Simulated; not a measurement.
# Na4O8Co2Ge2, r2SCAN: a self-consistent calculation at fixed positions

Program: an electronic-structure code (development build), plane waves with its own PAW datasets. The cell is strained, with displaced atoms. It was generated, and needn't be a real material.

## Input

Lengths are in Å, energies in eV and positions fractional. Keys for the starting density, mixing and convergence are left out.

```yaml
crystal:
  lattice:
    - [5.383344, 0.13916, 0.092831]
    - [0.186452, 7.202843, -0.019848]
    - [0.097678, -0.015488, 5.684926]
  atoms:
    - { symbol: Na, position: [0.480269, 0.257744, 0.33309] }
    - { symbol: Na, position: [0.014371, 0.735688, 0.665553] }
    - { symbol: O, position: [0.95413, 0.246377, 0.39975] }
    - { symbol: O, position: [0.401195, 0.728754, 0.648447] }
    - { symbol: O, position: [0.43596, 0.566787, 0.161819] }
    - { symbol: O, position: [0.93255, 0.056952, 0.838194] }
    - { symbol: O, position: [0.343595, 0.944981, 0.210708] }
    - { symbol: O, position: [0.851536, 0.468938, 0.774092] }
    - { symbol: Na, position: [0.008295, 0.478984, 0.176609] }
    - { symbol: Na, position: [0.501773, 0.963808, 0.780083] }
    - { symbol: Co, position: [0.987628, 0.986075, 0.209903] }
    - { symbol: Co, position: [0.510766, 0.500426, 0.836565] }
    - { symbol: O, position: [0.792762, 0.773384, 0.309216] }
    - { symbol: O, position: [0.294761, 0.25465, 0.692477] }
    - { symbol: Ge, position: [0.993698, 0.24393, 0.659016] }
    - { symbol: Ge, position: [0.47275, 0.759612, 0.303624] }
kpoints:
  mp_grid: { grid: [4, 3, 3], shift: [0.5, 0.0, 0.5] }
magnetization:
  spin_polarized: false
scf:
  occupations: { method: fermi_dirac }
  lower_state_search: "off"
hamiltonian:
  pseudopotentials: { kind: paw }
  xc: r2scan
basis:
  ecutwfc: 500
```

## Result

- Free energy: -29369.1117 eV per cell, -1835.5695 eV per atom (its zero depends on the PAW datasets)
- Energy extrapolated to zero smearing: -29368.8959 eV per cell
- Valence electrons: 146
- k-points at the start of the run: 18
- Spin: not polarised

Electrons near each atom are the smooth valence density's integral over a sphere (radii in Å: Na 1.40, O 0.95, Co 1.39, Ge 1.40). The spheres may overlap, only waves up to 11 Å⁻¹ are summed, and the values aren't ionic charges.

| Atom | Electrons |
|---|---|
| Na 1 | 8.32 |
| Na 2 | 8.54 |
| O 3 | 6.05 |
| O 4 | 5.70 |
| O 5 | 5.89 |
| O 6 | 5.73 |
| O 7 | 5.93 |
| O 8 | 5.73 |
| Na 9 | 8.39 |
| Na 10 | 8.59 |
| Co 11 | 16.48 |
| Co 12 | 16.67 |
| O 13 | 5.78 |
| O 14 | 5.85 |
| Ge 15 | 16.39 |
| Ge 16 | 15.79 |

Long-wave Fourier components of the smooth valence density, as the integral over the cell of the density times exp(-iG·r), in electrons:

| h k l | d, Å | Re | Im |
|---|---|---|---|
| 0 1 0 | 7.196 | -0.10 | 3.23 |
| 0 0 1 | 5.682 | -5.69 | -0.73 |
| 1 0 0 | 5.375 | 1.21 | -3.11 |
| 0 1 -1 | 4.474 | -19.6 | 20.2 |
| 0 1 1 | 4.445 | 9.35 | -11.9 |
| 1 1 0 | 4.418 | 17.6 | -23.3 |
| 1 -1 0 | 4.203 | 17.1 | 17.8 |
| 1 0 1 | 3.974 | -7.62 | -0.54 |
| 1 0 -1 | 3.839 | -4.31 | 4.53 |
| 0 2 0 | 3.598 | 1.31 | 5.34 |
| 1 1 1 | 3.530 | 12.8 | 3.13 |
| 1 1 -1 | 3.447 | 7.02 | 5.35 |
| 1 -1 1 | 3.431 | 8.91 | -7.46 |
| 1 -1 -1 | 3.330 | 6.11 | -1.81 |

This state isn't known to be the ground state. Spin polarisation was switched off, and a magnetic state may lie much lower.
